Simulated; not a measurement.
# F6PdCs2, PBE: a self-consistent calculation at fixed positions

Program: an electronic-structure code (development build), plane waves with its own PAW datasets. The cell matches entry 1541580 of the Crystallography Open Database, at 0.972 times its volume per atom.

## Input

Lengths are in Å, energies in eV and positions fractional. Keys for the starting density, mixing and convergence are left out.

```yaml
crystal:
  lattice:
    - [0.0, 4.45828, 4.45828]
    - [4.45828, 0.0, 4.45828]
    - [4.45828, 4.45828, 0.0]
  atoms:
    - { symbol: F, position: [0.79, 0.21, 0.21] }
    - { symbol: F, position: [0.21, 0.79, 0.21] }
    - { symbol: F, position: [0.21, 0.79, 0.79] }
    - { symbol: F, position: [0.79, 0.21, 0.79] }
    - { symbol: F, position: [0.21, 0.21, 0.79] }
    - { symbol: F, position: [0.79, 0.79, 0.21] }
    - { symbol: Pd, position: [0.0, 0.0, 0.0] }
    - { symbol: Cs, position: [0.25, 0.25, 0.25] }
    - { symbol: Cs, position: [0.75, 0.75, 0.75] }
kpoints:
  mp_grid: { grid: [4, 4, 4], shift: [0.0, 0.0, 0.0] }
magnetization:
  spin_polarized: false
scf:
  occupations: { method: fermi_dirac }
  lower_state_search: "off"
hamiltonian:
  pseudopotentials: { kind: paw }
  xc: pbe
basis:
  ecutwfc: 420
```

## Result

- Free energy: -23166.9007 eV per cell, -2574.1001 eV per atom (its zero depends on the PAW datasets)
- Energy extrapolated to zero smearing: -23166.9007 eV per cell
- Valence electrons: 78
- k-points at the start of the run: 8
- Spin: not polarised

Electrons near each atom are the smooth valence density's integral over a sphere (radii in Å: F 0.96, Pd 1.40, Cs 1.40). The spheres may overlap, only waves up to 11 Å⁻¹ are summed, and the values aren't ionic charges.

| Atom | Electrons |
|---|---|
| F 1 | 6.71 |
| F 2 | 6.71 |
| F 3 | 6.71 |
| F 4 | 6.71 |
| F 5 | 6.71 |
| F 6 | 6.71 |
| Pd 7 | 18.64 |
| Cs 8 | 6.69 |
| Cs 9 | 6.69 |

Long-wave Fourier components of the smooth valence density, as its integral over the cell times exp(-iG·r), in electrons:

| h k l | d, Å | Re | Im |
|---|---|---|---|
| 0 0 1 | 5.148 | 24.6 | 0.00 |
| 0 1 0 | 5.148 | 24.6 | 0.00 |
| 1 0 0 | 5.148 | 24.6 | 0.00 |
| 1 1 1 | 5.148 | 24.6 | 0.00 |
| 0 1 1 | 4.458 | 17.8 | 0.00 |
| 1 0 1 | 4.458 | 17.8 | 0.00 |
| 1 1 0 | 4.458 | 17.8 | 0.00 |
| 0 1 -1 | 3.152 | 9.87 | 0.00 |
| 1 0 -1 | 3.152 | 9.87 | 0.00 |
| 1 1 2 | 3.152 | 9.87 | 0.00 |
| 1 -1 0 | 3.152 | 9.87 | 0.00 |
| 1 2 1 | 3.152 | 9.87 | 0.00 |
| 2 1 1 | 3.152 | 9.87 | 0.00 |
| 0 1 2 | 2.688 | 8.40 | 0.00 |

This state isn't known to be the ground state.
